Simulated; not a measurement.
# S8Tl4Au2P2, a composed functional: a self-consistent calculation at fixed positions

Program: an electronic-structure code (development build), plane waves with its own PAW datasets. The cell is a known structure type with other elements put in, at an estimated volume, with no exact symmetry. It was generated, and needn't be a real material.

## Input

Lengths are in Å, energies in eV and positions fractional. Keys for the starting density, mixing and convergence are left out.

```yaml
crystal:
  lattice:
    - [6.45887857, -0.01452914, -0.02731559]
    - [-0.01500123, 6.7203489, -0.01082178]
    - [-0.6544382, -0.01349859, 9.43980673]
  atoms:
    - { symbol: S, position: [0.863217, 0.481423, 0.232731] }
    - { symbol: S, position: [0.13001, 0.988513, 0.769622] }
    - { symbol: S, position: [0.145331, 0.538537, 0.787906] }
    - { symbol: S, position: [0.870836, 0.974544, 0.243362] }
    - { symbol: Tl, position: [0.413693, 0.212941, 0.133901] }
    - { symbol: Tl, position: [0.580186, 0.759769, 0.853587] }
    - { symbol: S, position: [0.307465, 0.237628, 0.497601] }
    - { symbol: S, position: [0.699617, 0.745622, 0.479574] }
    - { symbol: Au, position: [0.986428, 0.519244, 0.010868] }
    - { symbol: Au, position: [0.019389, 0.011821, 0.014001] }
    - { symbol: P, position: [0.256278, 0.264876, 0.743242] }
    - { symbol: P, position: [0.748209, 0.729515, 0.273725] }
    - { symbol: Tl, position: [0.78774, 0.312295, 0.549866] }
    - { symbol: Tl, position: [0.172384, 0.779017, 0.444551] }
    - { symbol: S, position: [0.59331, 0.259292, 0.818985] }
    - { symbol: S, position: [0.42777, 0.767317, 0.149655] }
kpoints:
  mp_grid: { grid: [3, 3, 2], shift: [0.5, 0.0, 0.0] }
magnetization:
  spin_polarized: false
scf:
  occupations: { method: fermi_dirac }
  lower_state_search: "off"
hamiltonian:
  pseudopotentials: { kind: paw }
  xc: { exchange: rpbe, correlation: vwn5 }
basis:
  ecutwfc: 420
```

## Result

- Free energy: -81671.1850 eV per cell, -5104.4491 eV per atom (its zero depends on the PAW datasets)
- Energy extrapolated to zero smearing: -81671.1819 eV per cell
- Valence electrons: 148
- k-points at the start of the run: 10
- Spin: not polarised

Electrons near each atom are the smooth valence density's integral over a sphere (radii in Å: S 1.32, Tl 1.40, Au 1.40, P 1.39). The spheres may overlap, only waves up to 11 Å⁻¹ are summed, and the values aren't ionic charges.

| Atom | Electrons |
|---|---|
| S 1 | 5.78 |
| S 2 | 5.47 |
| S 3 | 5.53 |
| S 4 | 5.77 |
| Tl 5 | 11.17 |
| Tl 6 | 11.17 |
| S 7 | 5.20 |
| S 8 | 5.53 |
| Au 9 | 17.87 |
| Au 10 | 17.80 |
| P 11 | 5.07 |
| P 12 | 6.08 |
| Tl 13 | 11.20 |
| Tl 14 | 11.20 |
| S 15 | 5.30 |
| S 16 | 5.30 |

Long-wave Fourier components of the smooth valence density, as the integral over the cell of the density times exp(-iG·r), in electrons:

| h k l | d, Å | Re | Im |
|---|---|---|---|
| 0 0 1 | 9.437 | 24.8 | -3.00 |
| 0 1 0 | 6.720 | 0.83 | 3.53 |
| 1 0 0 | 6.441 | 23.0 | 0.46 |
| 1 0 -1 | 5.512 | 11.3 | 1.03 |
| 0 1 -1 | 5.482 | -2.00 | 4.38 |
| 0 1 1 | 5.466 | 8.46 | -3.11 |
| 1 0 1 | 5.147 | 16.6 | -7.54 |
| 0 0 2 | 4.718 | 24.2 | -1.75 |
| 1 -1 0 | 4.661 | -0.43 | -13.6 |
| 1 1 0 | 4.639 | -4.00 | -6.33 |
| 1 -1 -1 | 4.266 | 18.0 | 4.41 |
| 1 1 -1 | 4.257 | -18.6 | -3.32 |
| 1 -1 1 | 4.097 | 0.33 | 2.25 |
| 1 1 1 | 4.075 | -7.08 | 2.26 |

This state isn't known to be the ground state.
